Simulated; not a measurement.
# Ag2La, r2SCAN +U: a self-consistent calculation at fixed positions

Program: an electronic-structure code (development build), plane waves with its own PAW datasets. The cell is a known structure type with other elements put in, at an estimated volume. It was generated, and needn't be a real material.

## Input

Lengths are in Å, energies in eV and positions fractional. Keys for the starting density, mixing and convergence are left out.

```yaml
crystal:
  lattice:
    - [4.684067, 0.0, 0.0]
    - [-2.342033, 4.056525, 0.0]
    - [0.0, 0.0, 4.103139]
  atoms:
    - { symbol: Ag, position: [0.3333, 0.6667, 0.5] }
    - { symbol: Ag, position: [0.6666, 0.3333, 0.5] }
    - { symbol: La, position: [0.0, 0.0, 0.0] }
kpoints:
  mp_grid: { grid: [5, 5, 5], shift: [0.0, 0.0, 0.0] }
magnetization:
  spin_polarized: false
scf:
  occupations: { method: fermi_dirac }
  lower_state_search: "off"
hamiltonian:
  pseudopotentials: { kind: paw }
  xc: r2scan
  hubbard:
    projectors: all-electron-ortho-atomic
    sites: [{ species: La, l: d, u_eff: 4.78 }]
basis:
  ecutwfc: 500
```

## Result

- Free energy: -21469.7250 eV per cell, -7156.5750 eV per atom (its zero depends on the PAW datasets)
- Energy extrapolated to zero smearing: -21469.6819 eV per cell
- Valence electrons: 49
- k-points at the start of the run: 27
- Spin: not polarised

Electrons near each atom are the smooth valence density's integral over a sphere (radii in Å: Ag 1.40, La 1.40). The spheres may overlap, only waves up to 11 Å⁻¹ are summed, and the values aren't ionic charges.

| Atom | Electrons |
|---|---|
| Ag 1 | 18.23 |
| Ag 2 | 18.23 |
| La 3 | 8.01 |

Eigenvalues of the Hubbard occupation matrices (for one spin):

- La 3 5d: 0.10 0.13 0.13 0.22 0.22

Long-wave Fourier components of the smooth valence density, as its integral over the cell times exp(-iG·r), in electrons:

| h k l | d, Å | Re | Im |
|---|---|---|---|
| 0 0 1 | 4.103 | -24.4 | 0.00 |
| 0 1 0 | 4.056 | -9.19 | 0.00 |
| 1 0 0 | 4.056 | -9.20 | 0.00 |
| 1 -1 0 | 4.056 | -9.20 | 0.00 |
| 0 1 1 | 2.885 | 16.0 | 0.00 |
| 0 1 -1 | 2.885 | 16.0 | 0.00 |
| 1 0 1 | 2.885 | 16.0 | 0.00 |
| 1 0 -1 | 2.885 | 16.0 | 0.00 |
| 1 -1 1 | 2.885 | 16.0 | 0.00 |
| 1 -1 -1 | 2.885 | 16.0 | 0.00 |
| 1 1 0 | 2.342 | 22.6 | 0.01 |
| 1 -2 0 | 2.342 | 22.6 | 0.01 |
| 2 -1 0 | 2.342 | 22.6 | 0.01 |
| 0 0 2 | 2.052 | 18.8 | 0.00 |

This state isn't known to be the ground state.
